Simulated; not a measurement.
# KTe2Ho, r2SCAN: a self-consistent calculation at fixed positions

Program: an electronic-structure code (development build), plane waves with its own PAW datasets. The cell is a known structure type with other elements put in, then strained and with its atoms displaced. It was generated, and needn't be a real material.

## Input

Lengths are in Å, energies in eV and positions fractional. Keys for the starting density, mixing and convergence are left out.

```yaml
crystal:
  lattice:
    - [2.288486, 4.001433, -0.023294]
    - [-2.302241, 4.009374, -0.015471]
    - [-2.311297, 1.300075, 8.007043]
  atoms:
    - { symbol: K, position: [0.503625, 0.017716, 0.463734] }
    - { symbol: Te, position: [0.221285, 0.466717, 0.804863] }
    - { symbol: Te, position: [0.737674, 0.525631, 0.213991] }
    - { symbol: Ho, position: [0.037931, 0.970841, 0.029553] }
kpoints:
  mp_grid: { grid: [5, 5, 3], shift: [0.5, 0.5, 0.0] }
magnetization:
  spin_polarized: false
scf:
  occupations: { method: fermi_dirac, width: 0.0472 }
  lower_state_search: standard
hamiltonian:
  pseudopotentials: { kind: paw }
  xc: r2scan
basis:
  ecutwfc: 500
```

## Result

- Free energy: -26865.7620 eV per cell, -6716.4405 eV per atom (its zero depends on the PAW datasets)
- Energy extrapolated to zero smearing: -26865.6877 eV per cell
- Valence electrons: 62
- k-points at the start of the run: 38
- Spin: not polarised

Electrons near each atom are the smooth valence density's integral over a sphere (radii in Å: K 1.40, Te 1.40, Ho 1.40). The spheres may overlap, only waves up to 11 Å⁻¹ are summed, and the values aren't ionic charges.

| Atom | Electrons |
|---|---|
| K 1 | 7.84 |
| Te 2 | 14.15 |
| Te 3 | 14.29 |
| Ho 4 | 18.79 |

Long-wave Fourier components of the smooth valence density, as its integral over the cell times exp(-iG·r), in electrons:

| h k l | d, Å | Re | Im |
|---|---|---|---|
| 0 0 1 | 8.009 | 19.5 | -5.82 |
| 0 0 2 | 4.005 | 0.78 | -0.69 |
| 1 1 0 | 3.957 | 4.20 | -0.93 |
| 0 1 1 | 3.934 | 7.27 | -0.63 |
| 1 0 0 | 3.919 | 10.3 | -3.38 |
| 1 1 1 | 3.789 | -1.48 | -5.23 |
| 0 1 0 | 3.788 | -1.05 | 1.61 |
| 1 0 -1 | 3.784 | 0.30 | -6.32 |
| 1 1 -1 | 3.348 | 37.0 | 3.70 |
| 0 1 2 | 3.320 | 38.2 | -2.64 |
| 1 0 1 | 3.304 | 38.2 | -3.42 |
| 1 0 -2 | 3.076 | -1.83 | 1.39 |
| 0 1 -1 | 3.072 | -0.75 | 5.93 |
| 1 1 2 | 3.062 | 1.29 | -7.51 |

This state isn't known to be the ground state.
